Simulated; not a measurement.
# F6Rb2KCr, r2SCAN: a self-consistent calculation at fixed positions

Program: an electronic-structure code (development build), plane waves with its own PAW datasets. The cell is a slab in vacuum. It was generated, and needn't be a real material.

## Input

Lengths are in Å, energies in eV and positions fractional. Keys for the starting density, mixing and convergence are left out.

```yaml
crystal:
  lattice:
    - [6.166432, 0.0, 0.0]
    - [-3.515273, 10.517476, 0.0]
    - [0.0, 0.0, 19.09854453]
  atoms:
    - { symbol: F, position: [0.96284, 0.608665, 0.54260001] }
    - { symbol: F, position: [0.522535, 0.623157, 0.55493991] }
    - { symbol: F, position: [0.68461, 0.926379, 0.46869322] }
    - { symbol: F, position: [0.107327, 0.921906, 0.47799096] }
    - { symbol: F, position: [0.982833, 0.122198, 0.52696063] }
    - { symbol: F, position: [0.663711, 0.422992, 0.4833246] }
    - { symbol: Rb, position: [0.175829, 0.427082, 0.47997302] }
    - { symbol: Rb, position: [0.470761, 0.135713, 0.53677934] }
    - { symbol: K, position: [0.319297, 0.787959, 0.50600419] }
    - { symbol: Cr, position: [0.97147, 0.059408, 0.44506009], spin: 3.0 }
kpoints:
  mp_grid: { grid: [3, 2, 1], shift: [0.5, 0.0, 0.0] }
magnetization:
  spin_polarized: true
scf:
  occupations: { method: fermi_dirac }
hamiltonian:
  pseudopotentials: { kind: paw }
  xc: r2scan
efield:
  axis: 3
  dipole_correction: true
  amplitude: -0.105
basis:
  ecutwfc: 500
```

## Result

- Free energy: -16341.0411 eV per cell, -1634.1041 eV per atom (its zero depends on the PAW datasets)
- Energy extrapolated to zero smearing: -16340.9732 eV per cell
- Valence electrons: 83
- k-points at the start of the run: 4
- Spin: collinear
- Total spin moment of the cell: about 3.0 μB

Electrons near each atom are the smooth valence density's integral over a sphere (radii in Å: F 0.96, Rb 1.40, K 1.40, Cr 1.40). The spheres may overlap, only waves up to 11 Å⁻¹ are summed, and the values aren't ionic charges. The spin moments are the program's own, from other spheres that don't overlap.

| Atom | Electrons | Spin moment, μB |
|---|---|---|
| F 1 | 6.52 | -0.44 |
| F 2 | 6.54 | -0.38 |
| F 3 | 6.71 | 0.01 |
| F 4 | 6.71 | 0.03 |
| F 5 | 6.79 | 0.02 |
| F 6 | 6.59 | -0.18 |
| Rb 7 | 7.43 | 0.00 |
| Rb 8 | 7.43 | 0.00 |
| K 9 | 7.90 | 0.00 |
| Cr 10 | 13.77 | 2.59 |

Long-wave Fourier components of the smooth valence density, as its integral over the cell times exp(-iG·r), in electrons:

| h k l | d, Å | Re | Im |
|---|---|---|---|
| 0 0 1 | 19.099 | -80.0 | -0.91 |
| 0 1 0 | 10.518 | 12.7 | 1.52 |
| 0 0 2 | 9.549 | 71.5 | 1.73 |
| 0 1 1 | 9.213 | -14.5 | -7.30 |
| 0 1 -1 | 9.213 | -9.78 | 4.19 |
| 0 1 2 | 7.070 | 14.7 | 12.2 |
| 0 1 -2 | 7.070 | 6.26 | -8.93 |
| 0 0 3 | 6.366 | -58.9 | -2.39 |
| 1 -1 0 | 5.979 | 8.65 | 6.13 |
| 1 0 0 | 5.848 | 10.6 | -0.57 |
| 1 -1 1 | 5.706 | -4.74 | -9.02 |
| 1 -1 -1 | 5.706 | -11.0 | -2.27 |
| 1 0 1 | 5.592 | -9.27 | -4.36 |
| 1 0 -1 | 5.592 | -11.0 | 5.88 |

This state isn't known to be the ground state.
